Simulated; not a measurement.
# Zn2Cu2Si2, PBE: a self-consistent calculation at fixed positions

Program: an electronic-structure code (development build), plane waves with its own PAW datasets. The cell is a known structure type with other elements put in, at an estimated volume. It was generated, and needn't be a real material.

## Input

Lengths are in Å, energies in eV and positions fractional. Keys for the starting density, mixing and convergence are left out.

```yaml
crystal:
  lattice:
    - [3.835686, 0.0, 0.0]
    - [-1.917843, 3.321804, 0.0]
    - [0.0, 0.0, 7.126541]
  atoms:
    - { symbol: Zn, position: [0.0, 0.0, 0.0] }
    - { symbol: Zn, position: [0.0, 0.0, 0.5] }
    - { symbol: Cu, position: [0.3333, 0.6667, 0.25] }
    - { symbol: Cu, position: [0.6666, 0.3333, 0.75] }
    - { symbol: Si, position: [0.3333, 0.6667, 0.75] }
    - { symbol: Si, position: [0.6666, 0.3333, 0.25] }
kpoints:
  mp_grid: { grid: [5, 5, 3], shift: [0.0, 0.0, 0.5] }
magnetization:
  spin_polarized: false
scf:
  occupations: { method: fermi_dirac, width: 0.1035 }
  lower_state_search: "off"
hamiltonian:
  pseudopotentials: { kind: paw }
  xc: pbe
basis:
  ecutwfc: 420
```

## Result

- Free energy: -21158.4562 eV per cell, -3526.4094 eV per atom (its zero depends on the PAW datasets)
- Energy extrapolated to zero smearing: -21158.4153 eV per cell
- Valence electrons: 70
- k-points at the start of the run: 18
- Spin: not polarised

Electrons near each atom are the smooth valence density's integral over a sphere (radii in Å: Zn 1.40, Cu 1.40, Si 1.40). The spheres may overlap, only waves up to 11 Å⁻¹ are summed, and the values aren't ionic charges.

| Atom | Electrons |
|---|---|
| Zn 1 | 11.05 |
| Zn 2 | 11.05 |
| Cu 3 | 18.98 |
| Cu 4 | 18.98 |
| Si 5 | 3.48 |
| Si 6 | 3.48 |

Long-wave Fourier components of the smooth valence density, as its integral over the cell times exp(-iG·r), in electrons:

| h k l | d, Å | Re | Im |
|---|---|---|---|
| 0 0 2 | 3.563 | -16.1 | 0.00 |
| 0 1 0 | 3.322 | 1.19 | 0.00 |
| 1 0 0 | 3.322 | 1.18 | -0.01 |
| 1 -1 0 | 3.322 | 1.18 | -0.01 |
| 0 1 1 | 3.011 | 23.4 | 0.00 |
| 0 1 -1 | 3.011 | -23.4 | 0.00 |
| 1 0 1 | 3.011 | -23.4 | -0.01 |
| 1 0 -1 | 3.011 | 23.4 | 0.01 |
| 1 -1 1 | 3.011 | 23.4 | 0.01 |
| 1 -1 -1 | 3.011 | -23.4 | -0.01 |
| 0 1 2 | 2.430 | 28.2 | 0.00 |
| 0 1 -2 | 2.430 | 28.2 | 0.00 |
| 1 0 2 | 2.430 | 28.2 | 0.00 |
| 1 0 -2 | 2.430 | 28.2 | 0.00 |

This state isn't known to be the ground state.
